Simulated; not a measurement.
# S2LiTi, HSE06: a self-consistent calculation at fixed positions

Program: an electronic-structure code (development build), plane waves with its own PAW datasets. The cell is a known structure type with other elements put in, at an estimated volume. It was generated, and needn't be a real material.

## Input

Lengths are in Å, energies in eV and positions fractional. Keys for the starting density, mixing and convergence are left out.

```yaml
crystal:
  lattice:
    - [3.43820917, 0.0, 0.0]
    - [-1.71910509, 2.97758141, 0.0]
    - [0.0, 0.0, 6.2432547]
  atoms:
    - { symbol: S, position: [0.3333, 0.6667, 0.235] }
    - { symbol: S, position: [0.6667, 0.3333, 0.765] }
    - { symbol: Li, position: [0.0, 0.0, 0.5] }
    - { symbol: Ti, position: [0.0, 0.0, 0.0], spin: 1.0 }
kpoints:
  mp_grid: { grid: [6, 6, 3], shift: [0, 0, 0] }
magnetization:
  spin_polarized: true
scf:
  occupations: { method: fermi_dirac, width: 0.0206 }
hamiltonian:
  pseudopotentials: { kind: paw }
  xc: hse06
basis:
  ecutwfc: 420
```

## Result

- Free energy: -4515.1665 eV per cell, -1128.7916 eV per atom (its zero depends on the PAW datasets)
- Energy extrapolated to zero smearing: -4515.1665 eV per cell
- Valence electrons: 27
- k-points at the start of the run: 34
- Spin: collinear
- Total spin moment of the cell: about 1.0 μB

Electrons near each atom are the smooth valence density's integral over a sphere (radii in Å: S 1.32, Li 1.40, Ti 1.40). The spheres may overlap, only waves up to 11 Å⁻¹ are summed, and the values aren't ionic charges. The spin moments are the program's own, from other spheres that don't overlap.

| Atom | Electrons | Spin moment, μB |
|---|---|---|
| S 1 | 5.51 | -0.01 |
| S 2 | 5.51 | -0.01 |
| Li 3 | 2.77 | 0.00 |
| Ti 4 | 10.97 | 0.76 |

Long-wave Fourier components of the smooth valence density, as its integral over the cell times exp(-iG·r), in electrons:

| h k l | d, Å | Re | Im |
|---|---|---|---|
| 0 0 1 | 6.243 | 8.78 | 0.00 |
| 0 0 2 | 3.122 | 3.61 | 0.00 |
| 0 1 0 | 2.978 | 6.42 | 0.00 |
| 1 0 0 | 2.978 | 6.42 | 0.00 |
| 1 -1 0 | 2.978 | 6.42 | 0.00 |
| 0 1 1 | 2.688 | 8.38 | 0.00 |
| 0 1 -1 | 2.688 | 0.94 | 0.00 |
| 1 0 1 | 2.688 | 0.94 | 0.00 |
| 1 0 -1 | 2.688 | 8.38 | 0.00 |
| 1 -1 1 | 2.688 | 8.37 | 0.00 |
| 1 -1 -1 | 2.688 | 0.94 | 0.00 |
| 0 1 2 | 2.155 | 8.24 | 0.00 |
| 0 1 -2 | 2.155 | 7.40 | 0.00 |
| 1 0 2 | 2.155 | 7.40 | 0.00 |

This state isn't known to be the ground state. A hybrid can settle in a wrong state on a partly filled d or f shell, so these values are doubtful.
